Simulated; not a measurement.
# CdK2S4, HSE06: a self-consistent calculation at fixed positions

Program: an electronic-structure code (development build), plane waves with its own PAW datasets. The cell is a crystal's, with a point defect. It was generated, and needn't be a real material.

## Input

Lengths are in Å, energies in eV and positions fractional. Keys for the starting density, mixing and convergence are left out.

```yaml
crystal:
  lattice:
    - [4.794463, 4.891382, 0.083189]
    - [5.027867, -5.121343, -0.087819]
    - [4.921011, -0.20003, -4.779062]
  atoms:
    - { symbol: Cd, position: [0.988724, 0.987505, 0.514424] }
    - { symbol: K, position: [0.811165, 0.218035, 0.979332] }
    - { symbol: K, position: [0.551744, 0.476105, 0.488385] }
    - { symbol: S, position: [0.613438, 0.858126, 0.970339] }
    - { symbol: S, position: [0.141446, 0.390788, 0.024105] }
    - { symbol: S, position: [0.319448, 0.076503, 0.578318] }
    - { symbol: S, position: [0.908375, 0.661908, 0.449489] }
kpoints:
  mp_grid: { grid: [2, 2, 2], shift: [0, 0, 0] }
magnetization:
  spin_polarized: false
scf:
  occupations: { method: fermi_dirac }
hamiltonian:
  pseudopotentials: { kind: paw }
  xc: hse06
basis:
  ecutwfc: 420
```

## Result

The hybrid ran on the mesh above. Its free energy and density were then corrected to a 3×3×4 mesh, by adding the change that a PBE run showed between the two meshes.

- Free energy: -14943.0565 eV per cell, -2134.7224 eV per atom (its zero depends on the PAW datasets)
- Valence electrons: 62
- k-points at the start of the run: 8
- Spin: not polarised

Electrons near each atom are the smooth valence density's integral over a sphere (radii in Å: Cd 1.40, K 1.40, S 1.32). The spheres may overlap, only waves up to 11 Å⁻¹ are summed, and the values aren't ionic charges.

| Atom | Electrons |
|---|---|
| Cd 1 | 18.62 |
| K 2 | 7.88 |
| K 3 | 7.95 |
| S 4 | 5.04 |
| S 5 | 5.02 |
| S 6 | 4.97 |
| S 7 | 5.05 |

Long-wave Fourier components of the smooth valence density, as its integral over the cell times exp(-iG·r), in electrons:

| h k l | d, Å | Re | Im |
|---|---|---|---|
| 0 1 1 | 5.808 | -8.88 | -2.43 |
| 0 1 0 | 5.665 | 12.7 | -4.28 |
| 1 0 0 | 5.626 | 14.7 | 8.01 |
| 1 0 1 | 5.505 | -9.43 | 2.93 |
| 1 -1 0 | 5.000 | 17.8 | 0.56 |
| 1 1 1 | 4.907 | -16.3 | -0.54 |
| 0 0 1 | 4.775 | -16.0 | 2.74 |
| 0 2 1 | 3.587 | -25.3 | 6.85 |
| 1 -1 -1 | 3.515 | -24.3 | 18.0 |
| 1 1 2 | 3.424 | 14.2 | 0.09 |
| 2 0 1 | 3.423 | -23.5 | -6.63 |
| 1 1 0 | 3.420 | 13.9 | -0.32 |
| 1 -1 1 | 3.395 | -24.2 | 18.1 |
| 1 -2 -1 | 3.067 | -13.1 | -8.43 |

This state isn't known to be the ground state.
